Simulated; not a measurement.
# Pd4Lu4Pb2, a composed functional: a self-consistent calculation at fixed positions

Program: an electronic-structure code (development build), plane waves with its own PAW datasets. The cell is a slab in vacuum. It was generated, and needn't be a real material.

## Input

Lengths are in Å, energies in eV and positions fractional. Keys for the starting density, mixing and convergence are left out.

```yaml
crystal:
  lattice:
    - [7.368246, 0.0, 0.0]
    - [0.049308, -3.592156, 0.0]
    - [0.0, 0.0, 23.76036422]
  atoms:
    - { symbol: Pd, position: [0.386056, 0.032945, 0.60644288] }
    - { symbol: Pd, position: [0.1331, 0.867732, 0.43099305] }
    - { symbol: Pd, position: [0.650853, 0.962459, 0.35895864] }
    - { symbol: Pd, position: [0.907769, 0.919146, 0.51698296] }
    - { symbol: Lu, position: [0.179887, 0.439484, 0.55064258] }
    - { symbol: Lu, position: [0.32981, 0.586146, 0.35773862] }
    - { symbol: Lu, position: [0.826357, 0.511172, 0.4196919] }
    - { symbol: Lu, position: [0.716836, 0.361728, 0.58263966] }
    - { symbol: Pb, position: [0.043804, 0.974712, 0.64226138] }
    - { symbol: Pb, position: [0.528768, 0.044951, 0.50620418] }
kpoints:
  mp_grid: { grid: [3, 5, 1], shift: [0.0, 0.0, 0.0] }
magnetization:
  spin_polarized: false
scf:
  occupations: { method: fermi_dirac }
  lower_state_search: "off"
hamiltonian:
  pseudopotentials: { kind: paw }
  xc: { exchange: pbe, correlation: lyp }
efield:
  axis: 3
  dipole_correction: true
basis:
  ecutwfc: 420
```

## Result

- Free energy: -110547.5111 eV per cell, -11054.7511 eV per atom (its zero depends on the PAW datasets)
- Energy extrapolated to zero smearing: -110547.4063 eV per cell
- Valence electrons: 200
- k-points at the start of the run: 8
- Spin: not polarised

Electrons near each atom are the smooth valence density's integral over a sphere (radii in Å: Pd 1.40, Lu 1.40, Pb 1.40). The spheres may overlap, only waves up to 11 Å⁻¹ are summed, and the values aren't ionic charges.

| Atom | Electrons |
|---|---|
| Pd 1 | 17.51 |
| Pd 2 | 17.41 |
| Pd 3 | 17.35 |
| Pd 4 | 17.57 |
| Lu 5 | 23.11 |
| Lu 6 | 22.86 |
| Lu 7 | 23.01 |
| Lu 8 | 23.12 |
| Pb 9 | 12.17 |
| Pb 10 | 12.33 |

Long-wave Fourier components of the smooth valence density, as its integral over the cell times exp(-iG·r), in electrons:

| h k l | d, Å | Re | Im |
|---|---|---|---|
| 0 0 1 | 23.760 | -164 | -8.28 |
| 0 0 2 | 11.880 | 78.8 | 4.56 |
| 0 0 3 | 7.920 | 5.99 | 12.2 |
| 1 0 0 | 7.368 | 7.25 | 0.29 |
| 1 0 1 | 7.037 | -7.62 | 6.49 |
| 1 0 -1 | 7.037 | -14.0 | -12.4 |
| 1 0 2 | 6.261 | 12.4 | 2.48 |
| 1 0 -2 | 6.261 | 24.4 | 13.8 |
| 0 0 4 | 5.940 | -50.0 | -31.1 |
| 1 0 3 | 5.394 | -14.8 | -21.0 |
| 1 0 -3 | 5.394 | -30.6 | 1.29 |
| 0 0 5 | 4.752 | 47.1 | 38.6 |
| 1 0 4 | 4.624 | 9.74 | 31.6 |
| 1 0 -4 | 4.624 | 26.2 | -22.5 |

This state isn't known to be the ground state.
